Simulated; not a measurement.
# Mg12Sb8, PBE: a self-consistent calculation at fixed positions

Program: an electronic-structure code (development build), plane waves with its own PAW datasets. The cell is strained, with displaced atoms. It was generated, and needn't be a real material.

## Input

Lengths are in Å, energies in eV and positions fractional. Keys for the starting density, mixing and convergence are left out.

```yaml
crystal:
  lattice:
    - [6.633622, 3.980353, 0.075867]
    - [-4.298201, 7.745561, -0.018692]
    - [0.067352, 0.021826, 7.038022]
  atoms:
    - { symbol: Mg, position: [0.011431, 0.993636, 0.005577] }
    - { symbol: Mg, position: [0.986778, 0.511195, 0.001047] }
    - { symbol: Mg, position: [0.511546, 0.744992, 0.001196] }
    - { symbol: Mg, position: [0.480878, 0.25541, 0.997089] }
    - { symbol: Sb, position: [0.178129, 0.252992, 0.235823] }
    - { symbol: Sb, position: [0.148578, 0.75848, 0.228061] }
    - { symbol: Sb, position: [0.664309, 0.987935, 0.234277] }
    - { symbol: Sb, position: [0.654344, 0.50548, 0.235894] }
    - { symbol: Sb, position: [0.33869, 0.508172, 0.771321] }
    - { symbol: Sb, position: [0.325846, 0.004403, 0.767446] }
    - { symbol: Sb, position: [0.8319, 0.26796, 0.78027] }
    - { symbol: Sb, position: [0.837414, 0.756163, 0.758879] }
    - { symbol: Mg, position: [0.166842, 0.261982, 0.598972] }
    - { symbol: Mg, position: [0.167052, 0.759205, 0.624368] }
    - { symbol: Mg, position: [0.657823, 0.00083, 0.640202] }
    - { symbol: Mg, position: [0.655584, 0.501287, 0.658577] }
    - { symbol: Mg, position: [0.316865, 0.494943, 0.389104] }
    - { symbol: Mg, position: [0.335219, 0.002233, 0.37011] }
    - { symbol: Mg, position: [0.824376, 0.244107, 0.378072] }
    - { symbol: Mg, position: [0.819639, 0.741544, 0.392599] }
kpoints:
  mp_grid: { grid: [3, 2, 3], shift: [0.0, 0.5, 0.0] }
magnetization:
  spin_polarized: false
scf:
  occupations: { method: fermi_dirac }
  lower_state_search: "off"
hamiltonian:
  pseudopotentials: { kind: paw }
  xc: pbe
basis:
  ecutwfc: 420
```

## Result

- Free energy: -74967.2245 eV per cell, -3748.3612 eV per atom (its zero depends on the PAW datasets)
- Energy extrapolated to zero smearing: -74967.2086 eV per cell
- Valence electrons: 240
- k-points at the start of the run: 9
- Spin: not polarised

Electrons near each atom are the smooth valence density's integral over a sphere (radii in Å: Mg 1.40, Sb 1.40). The spheres may overlap, only waves up to 11 Å⁻¹ are summed, and the values aren't ionic charges.

| Atom | Electrons |
|---|---|
| Mg 1 | 8.78 |
| Mg 2 | 8.76 |
| Mg 3 | 8.78 |
| Mg 4 | 8.78 |
| Sb 5 | 13.40 |
| Sb 6 | 13.32 |
| Sb 7 | 13.33 |
| Sb 8 | 13.31 |
| Sb 9 | 13.38 |
| Sb 10 | 13.34 |
| Sb 11 | 13.31 |
| Sb 12 | 13.41 |
| Mg 13 | 9.10 |
| Mg 14 | 9.08 |
| Mg 15 | 9.03 |
| Mg 16 | 9.15 |
| Mg 17 | 9.09 |
| Mg 18 | 9.09 |
| Mg 19 | 8.95 |
| Mg 20 | 9.16 |

Long-wave Fourier components of the smooth valence density, as its integral over the cell times exp(-iG·r), in electrons:

| h k l | d, Å | Re | Im |
|---|---|---|---|
| 0 1 0 | 8.853 | -1.49 | 2.60 |
| 1 0 0 | 7.731 | -1.68 | -1.17 |
| 0 0 1 | 7.037 | -3.16 | 1.43 |
| 1 1 0 | 5.923 | -3.16 | 0.27 |
| 1 -1 0 | 5.728 | 5.35 | -4.47 |
| 0 1 -1 | 5.521 | 0.25 | 3.56 |
| 0 1 1 | 5.496 | -1.68 | -2.09 |
| 1 0 1 | 5.256 | -2.72 | 0.50 |
| 1 0 -1 | 5.153 | 1.59 | 2.84 |
| 1 1 1 | 4.559 | 4.25 | 1.68 |
| 1 1 -1 | 4.505 | 1.93 | -5.68 |
| 1 -1 1 | 4.481 | 1.36 | -6.11 |
| 0 2 0 | 4.426 | 0.28 | 4.63 |
| 1 -1 -1 | 4.404 | -1.46 | -1.05 |

This state isn't known to be the ground state.
